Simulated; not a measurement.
# Se4Ge2O, PBE: a self-consistent calculation at fixed positions

Program: an electronic-structure code (development build), plane waves with its own PAW datasets. The cell is a crystal's, with a point defect. It was generated, and needn't be a real material.

## Input

Lengths are in Å, energies in eV and positions fractional. Keys for the starting density, mixing and convergence are left out.

```yaml
crystal:
  lattice:
    - [3.269093, 5.590308, -0.068491]
    - [3.302832, -1.882684, 0.004743]
    - [1.16429, 0.11115, -12.360663]
  atoms:
    - { symbol: Se, position: [0.131749, 0.435474, 0.117066] }
    - { symbol: Se, position: [0.664595, 0.010356, 0.123993] }
    - { symbol: Se, position: [0.320753, 0.003746, 0.890338] }
    - { symbol: Se, position: [0.83852, 0.486467, 0.881494] }
    - { symbol: Ge, position: [0.979691, 0.987614, 0.006589] }
    - { symbol: Ge, position: [0.501912, 0.505759, 0.002556] }
    - { symbol: O, position: [0.822766, 0.229987, 0.481578] }
kpoints:
  mp_grid: { grid: [3, 5, 2], shift: [0.5, 0.5, 0.0] }
magnetization:
  spin_polarized: false
scf:
  occupations: { method: fermi_dirac }
  lower_state_search: "off"
hamiltonian:
  pseudopotentials: { kind: paw }
  xc: pbe
basis:
  ecutwfc: 420
```

## Result

- Free energy: -31027.3570 eV per cell, -4432.4796 eV per atom (its zero depends on the PAW datasets)
- Energy extrapolated to zero smearing: -31027.1408 eV per cell
- Valence electrons: 98
- k-points at the start of the run: 16
- Spin: not polarised

Electrons near each atom are the smooth valence density's integral over a sphere (radii in Å: Se 1.40, Ge 1.40, O 0.95). The spheres may overlap, only waves up to 11 Å⁻¹ are summed, and the values aren't ionic charges.

| Atom | Electrons |
|---|---|
| Se 1 | 14.93 |
| Se 2 | 14.94 |
| Se 3 | 14.91 |
| Se 4 | 14.93 |
| Ge 5 | 12.97 |
| Ge 6 | 12.76 |
| O 7 | 5.07 |

Long-wave Fourier components of the smooth valence density, as its integral over the cell times exp(-iG·r), in electrons:

| h k l | d, Å | Re | Im |
|---|---|---|---|
| 0 0 1 | 12.354 | 67.1 | -2.39 |
| 1 0 0 | 6.462 | 6.24 | 7.83 |
| 0 0 2 | 6.177 | 36.0 | -0.37 |
| 1 0 1 | 5.885 | 2.41 | -4.11 |
| 1 0 -1 | 5.579 | -1.92 | -2.55 |
| 1 0 2 | 4.618 | 3.67 | 3.12 |
| 1 0 -2 | 4.327 | 1.14 | 4.68 |
| 0 0 3 | 4.118 | -12.7 | -1.81 |
| 0 1 0 | 3.791 | 1.56 | -10.6 |
| 0 1 1 | 3.703 | -3.25 | -1.04 |
| 1 0 3 | 3.580 | -0.66 | -8.65 |
| 0 1 -1 | 3.550 | 3.54 | 2.58 |
| 1 0 -3 | 3.375 | -7.27 | -2.33 |
| 0 1 2 | 3.345 | -2.07 | -5.33 |

This state isn't known to be the ground state.
